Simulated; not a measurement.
# Ga4P4, r2SCAN: a self-consistent calculation at fixed positions

Program: an electronic-structure code (development build), plane waves with its own PAW datasets. The cell is strained, with displaced atoms. It was generated, and needn't be a real material.

## Input

Lengths are in Å, energies in eV and positions fractional. Keys for the starting density, mixing and convergence are left out.

```yaml
crystal:
  lattice:
    - [-5.44616, -0.039376, 0.014801]
    - [-0.014801, 0.000441, 5.479839]
    - [2.755056, 5.486597, 2.73296]
  atoms:
    - { symbol: Ga, position: [0.995928, 7.5e-05, 0.99713] }
    - { symbol: Ga, position: [0.490578, 0.497214, 0.99228] }
    - { symbol: Ga, position: [0.77503, 0.700556, 0.548904] }
    - { symbol: Ga, position: [0.226058, 0.233762, 0.510679] }
    - { symbol: P, position: [0.874417, 0.134139, 0.24963] }
    - { symbol: P, position: [0.389867, 0.601295, 0.272726] }
    - { symbol: P, position: [0.611495, 0.878927, 0.743897] }
    - { symbol: P, position: [0.08868, 0.382539, 0.729746] }
kpoints:
  mp_grid: { grid: [4, 4, 4], shift: [0.0, 0.0, 0.0] }
magnetization:
  spin_polarized: false
scf:
  occupations: { method: fermi_dirac }
  lower_state_search: "off"
hamiltonian:
  pseudopotentials: { kind: paw }
  xc: r2scan
basis:
  ecutwfc: 500
```

## Result

- Free energy: -18200.4621 eV per cell, -2275.0578 eV per atom (its zero depends on the PAW datasets)
- Energy extrapolated to zero smearing: -18200.4620 eV per cell
- Valence electrons: 72
- k-points at the start of the run: 36
- Spin: not polarised

Electrons near each atom are the smooth valence density's integral over a sphere (radii in Å: Ga 1.40, P 1.39). The spheres may overlap, only waves up to 11 Å⁻¹ are summed, and the values aren't ionic charges.

| Atom | Electrons |
|---|---|
| Ga 1 | 12.20 |
| Ga 2 | 12.23 |
| Ga 3 | 12.55 |
| Ga 4 | 12.41 |
| P 5 | 4.65 |
| P 6 | 4.57 |
| P 7 | 4.68 |
| P 8 | 5.03 |

Long-wave Fourier components of the smooth valence density, as its integral over the cell times exp(-iG·r), in electrons:

| h k l | d, Å | Re | Im |
|---|---|---|---|
| 0 0 1 | 5.466 | -0.59 | 4.83 |
| 1 0 -1 | 4.903 | -0.46 | -0.17 |
| 0 1 1 | 4.899 | -0.32 | -0.23 |
| 0 1 0 | 4.898 | -2.78 | -1.13 |
| 1 0 0 | 4.847 | 3.44 | 0.26 |
| 1 1 0 | 3.873 | 0.43 | -3.72 |
| 1 -1 -1 | 3.852 | 0.20 | 1.19 |
| 1 1 -1 | 3.175 | 35.5 | 15.5 |
| 1 -1 -2 | 3.164 | 37.4 | -5.73 |
| 1 1 1 | 3.145 | 37.4 | -6.09 |
| 1 -1 0 | 3.134 | 35.7 | 4.79 |
| 1 0 -2 | 3.049 | -1.71 | -0.03 |
| 0 1 2 | 3.035 | 2.15 | -1.01 |
| 0 1 -1 | 3.034 | 4.42 | 1.46 |

This state isn't known to be the ground state.
